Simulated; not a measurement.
# Te6Cs2MnK, r2SCANh: a self-consistent calculation at fixed positions

Program: an electronic-structure code (development build), plane waves with its own PAW datasets. The cell is a known structure type with other elements put in, at an estimated volume. It was generated, and needn't be a real material.

## Input

Lengths are in Å, energies in eV and positions fractional. Keys for the starting density, mixing and convergence are left out.

```yaml
crystal:
  lattice:
    - [0.0, 7.199597, 0.0]
    - [7.199597, 0.0, 0.0]
    - [3.599798, 3.599798, -5.277471]
  atoms:
    - { symbol: Te, position: [0.218, 0.218, 0.564] }
    - { symbol: Te, position: [0.782, 0.782, 0.436] }
    - { symbol: Te, position: [0.21, 0.21, 0.0] }
    - { symbol: Te, position: [0.21, 0.79, 0.0] }
    - { symbol: Te, position: [0.79, 0.79, 0.0] }
    - { symbol: Te, position: [0.79, 0.21, 0.0] }
    - { symbol: Cs, position: [0.25, 0.75, 0.5] }
    - { symbol: Cs, position: [0.75, 0.25, 0.5] }
    - { symbol: Mn, position: [0.0, 0.0, 0.0] }
    - { symbol: K, position: [0.5, 0.5, 0.0] }
kpoints:
  mp_grid: { grid: [2, 2, 2], shift: [0, 0, 0] }
magnetization:
  spin_polarized: false
scf:
  occupations: { method: fermi_dirac }
hamiltonian:
  pseudopotentials: { kind: paw }
  xc: r2scanh
basis:
  ecutwfc: 500
```

## Result

The hybrid ran on the mesh above. Its free energy and density were then corrected to a 3×3×4 mesh, by adding the change that an r2SCAN run showed between the two meshes.

- Free energy: -58779.9614 eV per cell, -5877.9961 eV per atom (its zero depends on the PAW datasets)
- Valence electrons: 138
- k-points at the start of the run: 4
- Spin: not polarised

Electrons near each atom are the smooth valence density's integral over a sphere (radii in Å: Te 1.40, Cs 1.40, Mn 1.40, K 1.40). The spheres may overlap, only waves up to 11 Å⁻¹ are summed, and the values aren't ionic charges.

| Atom | Electrons |
|---|---|
| Te 1 | 14.31 |
| Te 2 | 14.31 |
| Te 3 | 14.41 |
| Te 4 | 14.41 |
| Te 5 | 14.41 |
| Te 6 | 14.41 |
| Cs 7 | 6.73 |
| Cs 8 | 6.73 |
| Mn 9 | 17.21 |
| K 10 | 8.09 |

Long-wave Fourier components of the smooth valence density, as its integral over the cell times exp(-iG·r), in electrons:

| h k l | d, Å | Re | Im |
|---|---|---|---|
| 0 1 0 | 5.948 | 25.1 | 0.00 |
| 1 0 0 | 5.948 | 25.1 | 0.00 |
| 0 1 1 | 5.948 | 25.1 | 0.00 |
| 1 0 1 | 5.948 | 25.1 | 0.00 |
| 0 0 1 | 5.277 | 36.5 | 0.00 |
| 1 1 1 | 5.091 | 37.5 | 0.00 |
| 1 -1 0 | 5.091 | 37.6 | 0.00 |
| 1 1 0 | 3.664 | 8.44 | 0.00 |
| 1 1 2 | 3.664 | 8.44 | 0.00 |
| 1 -1 1 | 3.664 | 8.44 | 0.00 |
| 1 -1 -1 | 3.664 | 8.44 | 0.00 |
| 0 2 1 | 3.600 | 9.40 | 0.00 |
| 2 0 1 | 3.600 | 9.40 | 0.00 |
| 0 1 2 | 3.161 | 4.43 | 0.00 |

This state isn't known to be the ground state.
